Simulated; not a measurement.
# Si2Mg, PBE: a self-consistent calculation at fixed positions

Program: an electronic-structure code (development build), plane waves with its own PAW datasets. The cell is a known structure type with other elements put in, then strained and with its atoms displaced. It was generated, and needn't be a real material.

## Input

Lengths are in Å, energies in eV and positions fractional. Keys for the starting density, mixing and convergence are left out.

```yaml
crystal:
  lattice:
    - [3.567758, 0.033897, 0.064768]
    - [-1.754523, 3.079912, 0.022361]
    - [0.068387, 0.066747, 3.791828]
  atoms:
    - { symbol: Si, position: [0.320585, 0.6554, 0.541327] }
    - { symbol: Si, position: [0.7208, 0.342445, 0.478436] }
    - { symbol: Mg, position: [0.011589, 0.037483, 0.034767] }
kpoints:
  mp_grid: { grid: [6, 6, 5], shift: [0.0, 0.5, 0.0] }
magnetization:
  spin_polarized: false
scf:
  occupations: { method: fermi_dirac, width: 0.0519 }
  lower_state_search: "off"
hamiltonian:
  pseudopotentials: { kind: paw }
  xc: pbe
basis:
  ecutwfc: 420
```

## Result

- Free energy: -3192.3359 eV per cell, -1064.1120 eV per atom (its zero depends on the PAW datasets)
- Energy extrapolated to zero smearing: -3192.3297 eV per cell
- Valence electrons: 18
- k-points at the start of the run: 90
- Spin: not polarised

Electrons near each atom are the smooth valence density's integral over a sphere (radii in Å: Si 1.40, Mg 1.40). The spheres may overlap, only waves up to 11 Å⁻¹ are summed, and the values aren't ionic charges.

| Atom | Electrons |
|---|---|
| Si 1 | 4.36 |
| Si 2 | 4.39 |
| Mg 3 | 9.26 |

Long-wave Fourier components of the smooth valence density, as its integral over the cell times exp(-iG·r), in electrons:

| h k l | d, Å | Re | Im |
|---|---|---|---|
| 0 0 1 | 3.788 | 3.98 | -1.48 |
| 1 0 0 | 3.114 | 6.47 | -0.42 |
| 0 1 0 | 3.095 | 5.57 | -1.72 |
| 1 -1 0 | 3.066 | 5.51 | 1.40 |
| 1 0 1 | 2.465 | 6.64 | -1.95 |
| 0 1 1 | 2.439 | 6.18 | -2.84 |
| 1 -1 1 | 2.399 | 6.81 | -0.44 |
| 1 -1 -1 | 2.368 | 6.53 | 2.29 |
| 0 1 -1 | 2.357 | 6.89 | -0.06 |
| 1 0 -1 | 2.350 | 6.23 | 0.91 |
| 0 0 2 | 1.894 | 5.02 | -2.33 |
| 1 1 0 | 1.800 | 4.78 | -1.59 |
| 2 -1 0 | 1.783 | 4.96 | 0.56 |
| 1 -2 0 | 1.772 | 4.54 | 2.09 |

This state isn't known to be the ground state.
